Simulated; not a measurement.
# Ba2Co2S4, PBE: a self-consistent calculation at fixed positions

Program: an electronic-structure code (development build), plane waves with its own PAW datasets. The cell is a slab in vacuum. It was generated, and needn't be a real material.

## Input

Lengths are in Å, energies in eV and positions fractional. Keys for the starting density, mixing and convergence are left out.

```yaml
crystal:
  lattice:
    - [4.706581, 0.0, 0.0]
    - [-0.050171, -9.149139, 0.0]
    - [0.0, 0.0, 19.369118]
  atoms:
    - { symbol: Ba, position: [0.272687, 0.659755, 0.164492] }
    - { symbol: Ba, position: [0.749458, 0.321515, 0.070194] }
    - { symbol: Co, position: [0.251856, 0.092784, 0.18214], spin: 3.0 }
    - { symbol: Co, position: [0.766174, 0.908397, 0.048866], spin: -3.0 }
    - { symbol: S, position: [0.261791, 0.334699, 0.177246] }
    - { symbol: S, position: [0.761746, 0.658563, 0.052594] }
    - { symbol: S, position: [0.705717, 0.98168, 0.180869] }
    - { symbol: S, position: [0.160225, 0.991637, 0.060715] }
kpoints:
  mp_grid: { grid: [4, 2, 1], shift: [0.0, 0.0, 0.0] }
magnetization:
  spin_polarized: true
scf:
  occupations: { method: fermi_dirac }
hamiltonian:
  pseudopotentials: { kind: paw }
  xc: pbe
basis:
  ecutwfc: 420
```

## Result

- Free energy: -25764.6717 eV per cell, -3220.5840 eV per atom (its zero depends on the PAW datasets)
- Energy extrapolated to zero smearing: -25764.5804 eV per cell
- Valence electrons: 78
- k-points at the start of the run: 6
- Spin: collinear
- Total spin moment of the cell: about -0.1 μB

Electrons near each atom are the smooth valence density's integral over a sphere (radii in Å: Ba 1.40, Co 1.39, S 1.32). The spheres may overlap, only waves up to 11 Å⁻¹ are summed, and the values aren't ionic charges. The spin moments are the program's own, from other spheres that don't overlap.

| Atom | Electrons | Spin moment, μB |
|---|---|---|
| Ba 1 | 7.33 | 0.01 |
| Ba 2 | 7.34 | -0.01 |
| Co 3 | 16.24 | 2.06 |
| Co 4 | 16.53 | -1.89 |
| S 5 | 5.36 | 0.06 |
| S 6 | 5.29 | -0.07 |
| S 7 | 5.17 | 0.05 |
| S 8 | 5.42 | -0.07 |

Long-wave Fourier components of the smooth valence density, as its integral over the cell times exp(-iG·r), in electrons:

| h k l | d, Å | Re | Im |
|---|---|---|---|
| 0 0 1 | 19.369 | 52.9 | -47.6 |
| 0 0 2 | 9.685 | 5.45 | -52.4 |
| 0 1 0 | 9.149 | 24.3 | 0.26 |
| 0 1 1 | 8.273 | 11.3 | -9.99 |
| 0 1 -1 | 8.273 | 21.2 | 19.1 |
| 0 1 2 | 6.651 | 0.23 | -3.28 |
| 0 1 -2 | 6.651 | 3.24 | 26.6 |
| 0 0 3 | 6.456 | -16.4 | -22.3 |
| 0 1 3 | 5.275 | 4.58 | 7.04 |
| 0 1 -3 | 5.275 | -10.8 | 16.5 |
| 0 0 4 | 4.842 | -2.43 | -0.28 |
| 1 0 0 | 4.707 | 1.59 | 0.56 |
| 0 2 0 | 4.575 | 10.2 | 0.44 |
| 1 0 1 | 4.573 | -8.65 | 11.5 |

This state isn't known to be the ground state.
